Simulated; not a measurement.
# O8Se2H4Rb2, PBE: a self-consistent calculation at fixed positions

Program: an electronic-structure code (development build), plane waves with its own PAW datasets. The cell is a known structure type with other elements put in, then strained and with its atoms displaced. It was generated, and needn't be a real material.

## Input

Lengths are in Å, energies in eV and positions fractional. Keys for the starting density, mixing and convergence are left out.

```yaml
crystal:
  lattice:
    - [0.090163, 5.518511, 3.793626]
    - [-0.003223, -5.474431, 3.72867]
    - [5.494527, 0.025213, -3.696321]
  atoms:
    - { symbol: O, position: [0.284272, 0.04881, 0.056069] }
    - { symbol: O, position: [0.997337, 0.227192, 0.947163] }
    - { symbol: O, position: [0.978991, 0.243854, 0.451867] }
    - { symbol: O, position: [0.810925, 0.532982, 0.564247] }
    - { symbol: Se, position: [0.008408, 0.001744, 0.011076] }
    - { symbol: Se, position: [0.747435, 0.260816, 0.496595] }
    - { symbol: H, position: [0.2743, 0.911461, 0.915346] }
    - { symbol: H, position: [0.001702, 0.361976, 0.080121] }
    - { symbol: H, position: [0.120328, 0.258582, 0.589235] }
    - { symbol: H, position: [0.66948, 0.531506, 0.405595] }
    - { symbol: Rb, position: [0.51631, 0.520039, 0.993741] }
    - { symbol: Rb, position: [0.254412, 0.756268, 0.496615] }
    - { symbol: O, position: [0.967168, 0.023047, 0.22599] }
    - { symbol: O, position: [0.80054, 0.747532, 0.78141] }
    - { symbol: O, position: [0.495368, 0.045144, 0.26635] }
    - { symbol: O, position: [0.781914, 0.23072, 0.724751] }
kpoints:
  mp_grid: { grid: [3, 4, 3], shift: [0.5, 0.0, 0.5] }
magnetization:
  spin_polarized: false
scf:
  occupations: { method: fermi_dirac }
  lower_state_search: "off"
hamiltonian:
  pseudopotentials: { kind: paw }
  xc: pbe
basis:
  ecutwfc: 420
```

## Result

- Free energy: -22050.2526 eV per cell, -1378.1408 eV per atom (its zero depends on the PAW datasets)
- Energy extrapolated to zero smearing: -22050.2041 eV per cell
- Valence electrons: 102
- k-points at the start of the run: 19
- Spin: not polarised

Electrons near each atom are the smooth valence density's integral over a sphere (radii in Å: O 0.95, Se 1.40, H 0.66, Rb 1.40). The spheres may overlap, only waves up to 11 Å⁻¹ are summed, and the values aren't ionic charges.

| Atom | Electrons |
|---|---|
| O 1 | 5.98 |
| O 2 | 5.96 |
| O 3 | 5.97 |
| O 4 | 6.03 |
| Se 5 | 19.15 |
| Se 6 | 19.29 |
| H 7 | 0.89 |
| H 8 | 0.93 |
| H 9 | 0.88 |
| H 10 | 0.69 |
| Rb 11 | 7.48 |
| Rb 12 | 7.47 |
| O 13 | 6.07 |
| O 14 | 5.94 |
| O 15 | 5.92 |
| O 16 | 5.99 |

Long-wave Fourier components of the smooth valence density, as its integral over the cell times exp(-iG·r), in electrons:

| h k l | d, Å | Re | Im |
|---|---|---|---|
| 0 0 1 | 5.536 | 0.48 | -0.81 |
| 1 0 0 | 5.504 | 21.8 | 18.7 |
| 1 -1 0 | 5.496 | -0.22 | -1.41 |
| 0 1 0 | 5.414 | 17.8 | -20.7 |
| 1 0 -1 | 5.371 | 18.4 | -20.9 |
| 0 1 -1 | 5.370 | 22.3 | 21.5 |
| 1 -1 1 | 3.933 | 39.3 | -0.22 |
| 1 -1 -1 | 3.868 | 38.7 | 0.83 |
| 1 1 -1 | 3.760 | -1.04 | 0.24 |
| 1 0 1 | 3.217 | -4.44 | -12.8 |
| 2 -1 0 | 3.192 | 15.3 | 5.11 |
| 0 1 1 | 3.181 | 13.7 | -5.04 |
| 0 1 -2 | 3.155 | -3.58 | -10.6 |
| 2 -1 -1 | 3.148 | -6.46 | 15.4 |

This state isn't known to be the ground state.
